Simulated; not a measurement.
# O4Cu2Ag2, r2SCAN: a self-consistent calculation at fixed positions

Program: an electronic-structure code (development build), plane waves with its own PAW datasets. The cell is strained, with displaced atoms. It was generated, and needn't be a real material.

## Input

Lengths are in Å, energies in eV and positions fractional. Keys for the starting density, mixing and convergence are left out.

```yaml
crystal:
  lattice:
    - [5.848314, -0.106306, -0.058526]
    - [-0.050858, 2.841455, -0.04511]
    - [-1.940624, -0.058624, 5.647278]
  atoms:
    - { symbol: O, position: [0.306471, 0.531802, 0.3665] }
    - { symbol: O, position: [0.696837, 0.985894, 0.146688] }
    - { symbol: O, position: [0.696541, 0.496016, 0.633715] }
    - { symbol: O, position: [0.279576, 0.008959, 0.845166] }
    - { symbol: Cu, position: [0.497787, 0.00667, 0.483502] }
    - { symbol: Cu, position: [0.50088, 0.463157, 0.007775] }
    - { symbol: Ag, position: [0.015, 0.973391, 0.018466] }
    - { symbol: Ag, position: [0.997584, 0.54431, 0.511859] }
kpoints:
  mp_grid: { grid: [3, 6, 3], shift: [0.0, 0.0, 0.5] }
magnetization:
  spin_polarized: false
scf:
  occupations: { method: fermi_dirac }
  lower_state_search: "off"
hamiltonian:
  pseudopotentials: { kind: paw }
  xc: r2scan
basis:
  ecutwfc: 500
```

## Result

- Free energy: -30737.5224 eV per cell, -3842.1903 eV per atom (its zero depends on the PAW datasets)
- Energy extrapolated to zero smearing: -30737.4921 eV per cell
- Valence electrons: 100
- k-points at the start of the run: 28
- Spin: not polarised

Electrons near each atom are the smooth valence density's integral over a sphere (radii in Å: O 0.95, Cu 1.40, Ag 1.40). The spheres may overlap, only waves up to 11 Å⁻¹ are summed, and the values aren't ionic charges.

| Atom | Electrons |
|---|---|
| O 1 | 5.73 |
| O 2 | 5.66 |
| O 3 | 5.65 |
| O 4 | 5.63 |
| Cu 5 | 19.96 |
| Cu 6 | 19.49 |
| Ag 7 | 18.04 |
| Ag 8 | 18.03 |

Long-wave Fourier components of the smooth valence density, as the integral over the cell of the density times exp(-iG·r), in electrons:

| h k l | d, Å | Re | Im |
|---|---|---|---|
| 0 0 1 | 5.625 | -0.91 | -3.14 |
| 1 0 0 | 5.508 | -7.95 | -1.62 |
| 1 0 -1 | 4.826 | -0.07 | -3.88 |
| 1 0 1 | 3.406 | 1.14 | 1.20 |
| 1 0 -2 | 2.935 | -18.6 | 5.06 |
| 2 0 -1 | 2.884 | -0.45 | -0.72 |
| 0 1 0 | 2.839 | 0.70 | 2.39 |
| 0 0 2 | 2.813 | 47.6 | -3.17 |
| 2 0 0 | 2.754 | 37.5 | -2.58 |
| 1 -1 0 | 2.571 | 0.10 | -9.90 |
| 0 1 -1 | 2.569 | 4.21 | -1.35 |
| 0 1 1 | 2.502 | 5.63 | -6.72 |
| 1 1 0 | 2.479 | 0.91 | 6.37 |
| 1 -1 -1 | 2.459 | 32.8 | -1.53 |

This state isn't known to be the ground state.
